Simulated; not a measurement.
# In8Ni2La2, PBE: a self-consistent calculation at fixed positions

Program: an electronic-structure code (development build), plane waves with its own PAW datasets. The cell is strained, with displaced atoms. It was generated, and needn't be a real material.

## Input

Lengths are in Å, energies in eV and positions fractional. Keys for the starting density, mixing and convergence are left out.

```yaml
crystal:
  lattice:
    - [4.557211, -0.032111, 0.063276]
    - [2.339127, -8.656845, 0.107885]
    - [-0.101945, 0.065177, -7.174734]
  atoms:
    - { symbol: In, position: [0.481353, 0.998911, 0.003861] }
    - { symbol: In, position: [0.503215, 0.003538, 0.496155] }
    - { symbol: Ni, position: [0.777957, 0.451696, 0.760184] }
    - { symbol: Ni, position: [0.232326, 0.547951, 0.251373] }
    - { symbol: In, position: [0.296509, 0.389439, 0.944437] }
    - { symbol: In, position: [0.688004, 0.627458, 0.444239] }
    - { symbol: In, position: [0.679472, 0.632338, 0.058025] }
    - { symbol: In, position: [0.296791, 0.384787, 0.540462] }
    - { symbol: La, position: [0.131246, 0.763806, 0.755219] }
    - { symbol: La, position: [0.874311, 0.233314, 0.247174] }
    - { symbol: In, position: [0.953963, 0.154491, 0.75295] }
    - { symbol: In, position: [0.091825, 0.844212, 0.252484] }
kpoints:
  mp_grid: { grid: [4, 2, 3], shift: [0.5, 0.0, 0.5] }
magnetization:
  spin_polarized: false
scf:
  occupations: { method: fermi_dirac }
  lower_state_search: "off"
hamiltonian:
  pseudopotentials: { kind: paw }
  xc: pbe
basis:
  ecutwfc: 420
```

## Result

- Free energy: -68966.9286 eV per cell, -5747.2441 eV per atom (its zero depends on the PAW datasets)
- Energy extrapolated to zero smearing: -68966.8263 eV per cell
- Valence electrons: 162
- k-points at the start of the run: 12
- Spin: not polarised

Electrons near each atom are the smooth valence density's integral over a sphere (radii in Å: In 1.40, Ni 1.38, La 1.40). The spheres may overlap, only waves up to 11 Å⁻¹ are summed, and the values aren't ionic charges.

| Atom | Electrons |
|---|---|
| In 1 | 11.44 |
| In 2 | 11.42 |
| Ni 3 | 17.60 |
| Ni 4 | 17.68 |
| In 5 | 11.58 |
| In 6 | 11.56 |
| In 7 | 11.59 |
| In 8 | 11.56 |
| La 9 | 8.18 |
| La 10 | 8.17 |
| In 11 | 11.49 |
| In 12 | 11.52 |

Long-wave Fourier components of the smooth valence density, as its integral over the cell times exp(-iG·r), in electrons:

| h k l | d, Å | Re | Im |
|---|---|---|---|
| 0 1 0 | 8.639 | -28.5 | 1.70 |
| 0 0 1 | 7.172 | 1.05 | -1.83 |
| 0 1 -1 | 5.566 | -22.3 | 0.62 |
| 0 1 1 | 5.471 | 21.2 | 0.11 |
| 1 1 0 | 4.420 | -3.27 | -3.52 |
| 1 0 0 | 4.390 | -2.08 | -4.64 |
| 0 2 0 | 4.320 | 27.2 | -0.73 |
| 1 1 -1 | 3.817 | -20.4 | -1.45 |
| 1 0 -1 | 3.782 | 18.5 | -3.42 |
| 0 2 -1 | 3.729 | 14.3 | -0.18 |
| 1 1 1 | 3.711 | 22.2 | -4.25 |
| 1 0 1 | 3.708 | -18.3 | 3.22 |
| 0 2 1 | 3.672 | -13.5 | 1.41 |
| 1 2 0 | 3.597 | -2.93 | -1.77 |

This state isn't known to be the ground state.
